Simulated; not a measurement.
# AuF5Zn, HSE06: a self-consistent calculation at fixed positions

Program: an electronic-structure code (development build), plane waves with its own PAW datasets. The cell is a known structure type with other elements put in, at an estimated volume. It was generated, and needn't be a real material.

## Input

Lengths are in Å, energies in eV and positions fractional. Keys for the starting density, mixing and convergence are left out.

```yaml
crystal:
  lattice:
    - [5.579097, 0.0, 0.0]
    - [0.0324, 5.01766, 0.0]
    - [-0.5696, -1.125958, 3.516303]
  atoms:
    - { symbol: Au, position: [0.0, 0.0, 0.0] }
    - { symbol: F, position: [0.1389, 0.2717, 0.8031] }
    - { symbol: F, position: [0.8611, 0.7283, 0.1969] }
    - { symbol: F, position: [0.5, 0.5, 0.5] }
    - { symbol: F, position: [0.686, 0.1416, 0.8871] }
    - { symbol: F, position: [0.314, 0.8584, 0.1129] }
    - { symbol: Zn, position: [0.5, 0.5, 0.0] }
kpoints:
  mp_grid: { grid: [2, 3, 4], shift: [0, 0, 0] }
magnetization:
  spin_polarized: false
scf:
  occupations: { method: cold, width: 0.0107 }
hamiltonian:
  pseudopotentials: { kind: paw }
  xc: hse06
basis:
  ecutwfc: 420
```

## Result

The hybrid ran on the mesh above. Its free energy and density were then corrected to a 3×4×5 mesh, by adding the change that a PBE run showed between the two meshes.

- Free energy: -20509.1290 eV per cell, -2929.8756 eV per atom (its zero depends on the PAW datasets)
- Valence electrons: 66
- k-points at the start of the run: 14
- Spin: not polarised

Electrons near each atom are the smooth valence density's integral over a sphere (radii in Å: Au 1.40, F 0.96, Zn 1.40). The spheres may overlap, only waves up to 11 Å⁻¹ are summed, and the values aren't ionic charges.

| Atom | Electrons |
|---|---|
| Au 1 | 18.19 |
| F 2 | 6.73 |
| F 3 | 6.73 |
| F 4 | 6.80 |
| F 5 | 6.76 |
| F 6 | 6.76 |
| Zn 7 | 11.68 |

Long-wave Fourier components of the smooth valence density, as its integral over the cell times exp(-iG·r), in electrons:

| h k l | d, Å | Re | Im |
|---|---|---|---|
| 1 0 0 | 5.509 | 2.24 | 0.00 |
| 0 1 0 | 4.779 | 5.03 | 0.00 |
| 1 -1 0 | 3.687 | 25.0 | 0.00 |
| 1 1 0 | 3.537 | 23.5 | 0.00 |
| 0 0 1 | 3.516 | 28.6 | 0.00 |
| 0 1 -1 | 3.364 | -2.02 | 0.00 |
| 1 0 -1 | 3.202 | 6.83 | 0.00 |
| 1 1 -1 | 3.040 | 16.1 | 0.00 |
| 1 0 1 | 2.772 | 8.28 | 0.00 |
| 2 0 0 | 2.755 | 15.0 | 0.00 |
| 1 -1 1 | 2.727 | -1.04 | 0.00 |
| 0 1 1 | 2.493 | 24.9 | 0.00 |
| 2 -1 0 | 2.431 | 7.88 | 0.00 |
| 1 -1 -1 | 2.394 | 15.1 | 0.00 |

This state isn't known to be the ground state.
